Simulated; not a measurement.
# Cd2Se4O10, r2SCAN: a self-consistent calculation at fixed positions

Program: an electronic-structure code (development build), plane waves with its own PAW datasets. The cell is strained, with displaced atoms. It was generated, and needn't be a real material.

## Input

Lengths are in Å, energies in eV and positions fractional. Keys for the starting density, mixing and convergence are left out.

```yaml
crystal:
  lattice:
    - [3.918884, 5.713029, 0.087249]
    - [4.002083, -5.772009, -0.017137]
    - [2.86965, -0.070086, -5.280725]
  atoms:
    - { symbol: Cd, position: [0.594147, 0.40064, 0.746729] }
    - { symbol: Cd, position: [0.404245, 0.596365, 0.250275] }
    - { symbol: Se, position: [0.286983, 0.007389, 0.383001] }
    - { symbol: Se, position: [0.990272, 0.713086, 0.120682] }
    - { symbol: Se, position: [0.731218, 0.003751, 0.618928] }
    - { symbol: Se, position: [0.010026, 0.277429, 0.87466] }
    - { symbol: O, position: [0.47537, 0.915963, 0.283864] }
    - { symbol: O, position: [0.085301, 0.522967, 0.231882] }
    - { symbol: O, position: [0.523676, 0.079848, 0.718012] }
    - { symbol: O, position: [0.915535, 0.466574, 0.786619] }
    - { symbol: O, position: [0.390809, 0.261852, 0.200116] }
    - { symbol: O, position: [0.729667, 0.600676, 0.315448] }
    - { symbol: O, position: [0.591778, 0.718563, 0.828069] }
    - { symbol: O, position: [0.274401, 0.40177, 0.681375] }
    - { symbol: O, position: [0.099892, 0.919135, 0.235244] }
    - { symbol: O, position: [0.91225, 0.087178, 0.756744] }
kpoints:
  mp_grid: { grid: [3, 3, 4], shift: [0.0, 0.0, 0.0] }
magnetization:
  spin_polarized: false
scf:
  occupations: { method: cold, width: 0.045 }
  lower_state_search: "off"
hamiltonian:
  pseudopotentials: { kind: paw }
  xc: r2scan
basis:
  ecutwfc: 500
```

## Result

- Free energy: -44123.1556 eV per cell, -2757.6972 eV per atom (its zero depends on the PAW datasets)
- Energy extrapolated to zero smearing: -44123.1556 eV per cell
- Valence electrons: 164
- k-points at the start of the run: 19
- Spin: not polarised

Electrons near each atom are the smooth valence density's integral over a sphere (radii in Å: Cd 1.40, Se 1.40, O 0.95). The spheres may overlap, only waves up to 11 Å⁻¹ are summed, and the values aren't ionic charges.

| Atom | Electrons |
|---|---|
| Cd 1 | 18.59 |
| Cd 2 | 18.67 |
| Se 3 | 16.99 |
| Se 4 | 16.62 |
| Se 5 | 16.42 |
| Se 6 | 17.00 |
| O 7 | 5.76 |
| O 8 | 5.74 |
| O 9 | 5.71 |
| O 10 | 5.76 |
| O 11 | 5.90 |
| O 12 | 5.85 |
| O 13 | 5.70 |
| O 14 | 5.84 |
| O 15 | 5.84 |
| O 16 | 5.98 |

Long-wave Fourier components of the smooth valence density, as its integral over the cell times exp(-iG·r), in electrons:

| h k l | d, Å | Re | Im |
|---|---|---|---|
| 0 1 0 | 5.984 | -8.82 | -1.79 |
| 1 0 0 | 5.961 | -9.02 | -0.84 |
| 1 -1 0 | 5.741 | 3.30 | 0.45 |
| 0 0 1 | 5.305 | -0.80 | -0.17 |
| 0 1 1 | 5.161 | 22.7 | 2.13 |
| 1 0 1 | 5.066 | -20.2 | 1.48 |
| 1 -1 -1 | 3.933 | 20.1 | -0.32 |
| 1 1 1 | 3.872 | -0.99 | 1.73 |
| 1 -1 1 | 3.861 | -18.2 | 0.86 |
| 1 1 0 | 3.497 | 4.68 | -0.76 |
| 1 0 -1 | 3.364 | 58.7 | -0.67 |
| 1 -2 0 | 3.364 | -18.3 | 0.20 |
| 2 -1 0 | 3.352 | -17.6 | 1.40 |
| 0 1 -1 | 3.345 | -58.7 | 1.25 |

This state isn't known to be the ground state.
